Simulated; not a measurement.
# Ti2BaP2, HSE06: a self-consistent calculation at fixed positions

Program: an electronic-structure code (development build), plane waves with its own PAW datasets. The cell is a known structure type with other elements put in, at an estimated volume. It was generated, and needn't be a real material.

## Input

Lengths are in Å, energies in eV and positions fractional. Keys for the starting density, mixing and convergence are left out.

```yaml
crystal:
  lattice:
    - [0.0, 3.918589, 0.0]
    - [3.918589, 0.0, 0.0]
    - [1.959295, 1.959295, -6.348319]
  atoms:
    - { symbol: Ti, position: [0.75, 0.25, 0.5], spin: 1.0 }
    - { symbol: Ti, position: [0.25, 0.75, 0.5], spin: 1.0 }
    - { symbol: Ba, position: [0.0, 0.0, 0.0], spin: 0.0 }
    - { symbol: P, position: [0.3456, 0.3456, 0.3088], spin: 0.0 }
    - { symbol: P, position: [0.6544, 0.6544, 0.6912], spin: 0.0 }
kpoints:
  mp_grid: { grid: [5, 5, 3], shift: [0, 0, 0] }
magnetization:
  spin_polarized: true
scf:
  occupations: { method: cold, width: 0.0239 }
hamiltonian:
  pseudopotentials: { kind: paw }
  xc: hse06
basis:
  ecutwfc: 420
```

## Result

- Free energy: -12469.2882 eV per cell, -2493.8576 eV per atom (its zero depends on the PAW datasets)
- Energy extrapolated to zero smearing: -12469.2881 eV per cell
- Valence electrons: 44
- k-points at the start of the run: 24
- Spin: collinear, with every site's spin moment under 0.01 μB

Electrons near each atom are the smooth valence density's integral over a sphere (radii in Å: Ti 1.40, Ba 1.40, P 1.39). The spheres may overlap, only waves up to 11 Å⁻¹ are summed, and the values aren't ionic charges.

| Atom | Electrons |
|---|---|
| Ti 1 | 11.56 |
| Ti 2 | 11.56 |
| Ba 3 | 7.40 |
| P 4 | 5.14 |
| P 5 | 5.14 |

Long-wave Fourier components of the smooth valence density, as its integral over the cell times exp(-iG·r), in electrons:

| h k l | d, Å | Re | Im |
|---|---|---|---|
| 0 0 1 | 6.348 | -16.6 | 0.00 |
| 0 1 0 | 3.744 | 1.78 | 0.00 |
| 0 1 1 | 3.744 | 1.77 | 0.00 |
| 1 0 0 | 3.744 | 1.78 | 0.00 |
| 1 0 1 | 3.744 | 1.77 | 0.00 |
| 0 0 2 | 3.174 | 16.0 | 0.00 |
| 0 1 2 | 2.875 | 6.35 | 0.00 |
| 0 1 -1 | 2.875 | 6.36 | 0.00 |
| 1 0 2 | 2.875 | 6.35 | 0.00 |
| 1 0 -1 | 2.875 | 6.36 | 0.00 |
| 1 1 1 | 2.771 | -7.47 | 0.00 |
| 1 -1 0 | 2.771 | -7.46 | 0.00 |
| 1 1 0 | 2.539 | 14.1 | 0.00 |
| 1 1 2 | 2.539 | 14.0 | 0.00 |

This state isn't known to be the ground state.
